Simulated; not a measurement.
# O3PbTi, r2SCAN +U: a self-consistent calculation at fixed positions

Program: an electronic-structure code (development build), plane waves with its own PAW datasets. The cell is strained, with displaced atoms. It was generated, and needn't be a real material.

## Input

Lengths are in Å, energies in eV and positions fractional. Keys for the starting density, mixing and convergence are left out.

```yaml
crystal:
  lattice:
    - [3.85970268, -0.01290054, 0.04890657]
    - [-0.01290054, 3.98141129, -0.01263523]
    - [0.0517992, -0.01338256, 4.1786747]
  atoms:
    - { symbol: O, position: [0.49915747, 0.99726376, 0.61929665] }
    - { symbol: O, position: [0.98780819, 0.49948746, 0.62473421] }
    - { symbol: O, position: [0.50400362, 0.52462366, 0.13357556] }
    - { symbol: Pb, position: [0.03257885, 0.99188222, 0.02150799] }
    - { symbol: Ti, position: [0.49791073, 0.49845667, 0.53206795] }
kpoints:
  mp_grid: { grid: [5, 5, 4], shift: [0.5, 0.0, 0.0] }
magnetization:
  spin_polarized: true
scf:
  occupations: { method: fermi_dirac, width: 0.024 }
hamiltonian:
  pseudopotentials: { kind: paw }
  xc: r2scan
  hubbard:
    projectors: all-electron-ortho-atomic
    sites: [{ species: Ti, l: d, u_eff: 6.32 }]
basis:
  ecutwfc: 500
```

## Result

- Free energy: -16130.3822 eV per cell, -3226.0764 eV per atom (its zero depends on the PAW datasets)
- Energy extrapolated to zero smearing: -16130.3822 eV per cell
- Valence electrons: 44
- k-points at the start of the run: 51
- Spin: collinear, with every site's spin moment under 0.01 μB

Electrons near each atom are the smooth valence density's integral over a sphere (radii in Å: O 0.95, Pb 1.40, Ti 1.40). The spheres may overlap, only waves up to 11 Å⁻¹ are summed, and the values aren't ionic charges.

| Atom | Electrons |
|---|---|
| O 1 | 5.75 |
| O 2 | 5.78 |
| O 3 | 5.83 |
| Pb 4 | 11.81 |
| Ti 5 | 12.12 |

Eigenvalues of the Hubbard occupation matrices (spin up; spin down):

- Ti 5 3d: 0.11 0.17 0.18 0.26 0.30; 0.11 0.17 0.18 0.26 0.30

Long-wave Fourier components of the smooth valence density, as the integral over the cell of the density times exp(-iG·r), in electrons:

| h k l | d, Å | Re | Im |
|---|---|---|---|
| 0 0 1 | 4.178 | -3.05 | 3.79 |
| 0 1 0 | 3.981 | -4.19 | 1.26 |
| 1 0 0 | 3.859 | -4.42 | -1.46 |
| 0 1 -1 | 2.891 | 10.3 | 0.01 |
| 0 1 1 | 2.873 | 11.3 | 1.62 |
| 1 0 1 | 2.871 | 10.4 | -0.39 |
| 1 0 -1 | 2.800 | 10.8 | -2.51 |
| 1 -1 0 | 2.780 | 8.93 | -1.40 |
| 1 1 0 | 2.762 | 8.98 | -2.11 |
| 1 -1 1 | 2.339 | 7.88 | -8.47 |
| 1 1 1 | 2.318 | 7.17 | -8.59 |
| 1 -1 -1 | 2.291 | 6.98 | 6.49 |
| 1 1 -1 | 2.290 | 7.76 | 6.26 |
| 0 0 2 | 2.089 | 8.89 | -13.0 |

This state isn't known to be the ground state.
